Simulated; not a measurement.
# LaHg3, r2SCAN: a self-consistent calculation at fixed positions

Program: an electronic-structure code (development build), plane waves with its own PAW datasets. The cell is a known structure type with other elements put in, at an estimated volume. It was generated, and needn't be a real material.

## Input

Lengths are in Å, energies in eV and positions fractional. Keys for the starting density, mixing and convergence are left out.

```yaml
crystal:
  lattice:
    - [4.726258, 0.0, 0.0]
    - [0.0, 4.726258, 0.0]
    - [0.0, 0.0, 4.726258]
  atoms:
    - { symbol: La, position: [0.0, 0.0, 0.0] }
    - { symbol: Hg, position: [0.0, 0.5, 0.5] }
    - { symbol: Hg, position: [0.5, 0.0, 0.5] }
    - { symbol: Hg, position: [0.5, 0.5, 0.0] }
kpoints:
  mp_grid: { grid: [4, 4, 4], shift: [0.5, 0.5, 0.5] }
magnetization:
  spin_polarized: false
scf:
  occupations: { method: methfessel_paxton, width: 0.1951 }
  lower_state_search: "off"
hamiltonian:
  pseudopotentials: { kind: paw }
  xc: r2scan
basis:
  ecutwfc: 500
```

## Result

- Free energy: -47749.8893 eV per cell, -11937.4723 eV per atom (its zero depends on the PAW datasets)
- Energy extrapolated to zero smearing: -47749.8823 eV per cell
- Valence electrons: 71
- k-points at the start of the run: 4
- Spin: not polarised

Electrons near each atom are the smooth valence density's integral over a sphere (radii in Å: La 1.40, Hg 1.40). The spheres may overlap, only waves up to 11 Å⁻¹ are summed, and the values aren't ionic charges.

| Atom | Electrons |
|---|---|
| La 1 | 8.15 |
| Hg 2 | 18.61 |
| Hg 3 | 18.61 |
| Hg 4 | 18.61 |

Long-wave Fourier components of the smooth valence density, as its integral over the cell times exp(-iG·r), in electrons:

| h k l | d, Å | Re | Im |
|---|---|---|---|
| 0 0 1 | 4.726 | -9.45 | 0.00 |
| 0 1 0 | 4.726 | -9.45 | 0.00 |
| 1 0 0 | 4.726 | -9.45 | 0.00 |
| 0 1 1 | 3.342 | -8.98 | 0.00 |
| 0 1 -1 | 3.342 | -8.98 | 0.00 |
| 1 0 1 | 3.342 | -8.98 | 0.00 |
| 1 0 -1 | 3.342 | -8.98 | 0.00 |
| 1 1 0 | 3.342 | -8.98 | 0.00 |
| 1 -1 0 | 3.342 | -8.98 | 0.00 |
| 1 1 1 | 2.729 | 37.7 | 0.00 |
| 1 1 -1 | 2.729 | 37.7 | 0.00 |
| 1 -1 1 | 2.729 | 37.7 | 0.00 |
| 1 -1 -1 | 2.729 | 37.7 | 0.00 |
| 0 0 2 | 2.363 | 31.8 | 0.00 |

This state isn't known to be the ground state.
